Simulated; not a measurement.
# Re4Co4B4, r2SCAN: a self-consistent calculation at fixed positions

Program: an electronic-structure code (development build), plane waves with its own PAW datasets. The cell is strained, with displaced atoms. It was generated, and needn't be a real material.

## Input

Lengths are in Å, energies in eV and positions fractional. Keys for the starting density, mixing and convergence are left out.

```yaml
crystal:
  lattice:
    - [5.462858, -0.018813, 0.009294]
    - [-0.010729, 3.333186, 0.002533]
    - [0.010785, 0.005154, 6.63768]
  atoms:
    - { symbol: Re, position: [0.025539, 0.238109, 0.169503] }
    - { symbol: Re, position: [0.492663, 0.748881, 0.684027] }
    - { symbol: Re, position: [0.534326, 0.239563, 0.327551] }
    - { symbol: Re, position: [0.983347, 0.758736, 0.816019] }
    - { symbol: Co, position: [0.142879, 0.257572, 0.558618] }
    - { symbol: Co, position: [0.357194, 0.757249, 0.06164] }
    - { symbol: Co, position: [0.640357, 0.253066, 0.947539] }
    - { symbol: Co, position: [0.851976, 0.750932, 0.435164] }
    - { symbol: B, position: [0.763528, 0.242431, 0.624665] }
    - { symbol: B, position: [0.738601, 0.748258, 0.123771] }
    - { symbol: B, position: [0.271871, 0.244299, 0.874906] }
    - { symbol: B, position: [0.247634, 0.756916, 0.380083] }
kpoints:
  mp_grid: { grid: [4, 5, 3], shift: [0.0, 0.0, 0.5] }
magnetization:
  spin_polarized: false
scf:
  occupations: { method: gaussian, width: 0.0124 }
  lower_state_search: "off"
hamiltonian:
  pseudopotentials: { kind: paw }
  xc: r2scan
basis:
  ecutwfc: 500
```

## Result

- Free energy: -64677.6604 eV per cell, -5389.8050 eV per atom (its zero depends on the PAW datasets)
- Energy extrapolated to zero smearing: -64677.6597 eV per cell
- Valence electrons: 140
- k-points at the start of the run: 31
- Spin: not polarised

Electrons near each atom are the smooth valence density's integral over a sphere (radii in Å: Re 1.40, Co 1.39, B 1.15). The spheres may overlap, only waves up to 11 Å⁻¹ are summed, and the values aren't ionic charges.

| Atom | Electrons |
|---|---|
| Re 1 | 13.92 |
| Re 2 | 13.97 |
| Re 3 | 13.97 |
| Re 4 | 13.92 |
| Co 5 | 17.61 |
| Co 6 | 17.69 |
| Co 7 | 17.73 |
| Co 8 | 17.71 |
| B 9 | 3.22 |
| B 10 | 3.19 |
| B 11 | 3.18 |
| B 12 | 3.09 |

Long-wave Fourier components of the smooth valence density, as its integral over the cell times exp(-iG·r), in electrons:

| h k l | d, Å | Re | Im |
|---|---|---|---|
| 0 0 1 | 6.638 | 0.50 | -0.42 |
| 1 0 0 | 5.463 | -0.78 | 1.56 |
| 1 0 1 | 4.225 | -14.2 | -1.01 |
| 1 0 -1 | 4.211 | -15.8 | -1.42 |
| 0 1 0 | 3.333 | 1.73 | 0.03 |
| 0 0 2 | 3.319 | 16.9 | -0.61 |
| 0 1 1 | 2.981 | -6.10 | -1.39 |
| 0 1 -1 | 2.977 | 8.04 | 0.91 |
| 1 -1 0 | 2.854 | 0.43 | 0.19 |
| 1 0 2 | 2.841 | -25.2 | -1.13 |
| 1 1 0 | 2.837 | -0.36 | -0.38 |
| 1 0 -2 | 2.832 | 23.7 | 0.38 |
| 2 0 0 | 2.731 | 12.5 | -3.17 |
| 1 -1 1 | 2.622 | -29.2 | 0.19 |

This state isn't known to be the ground state.
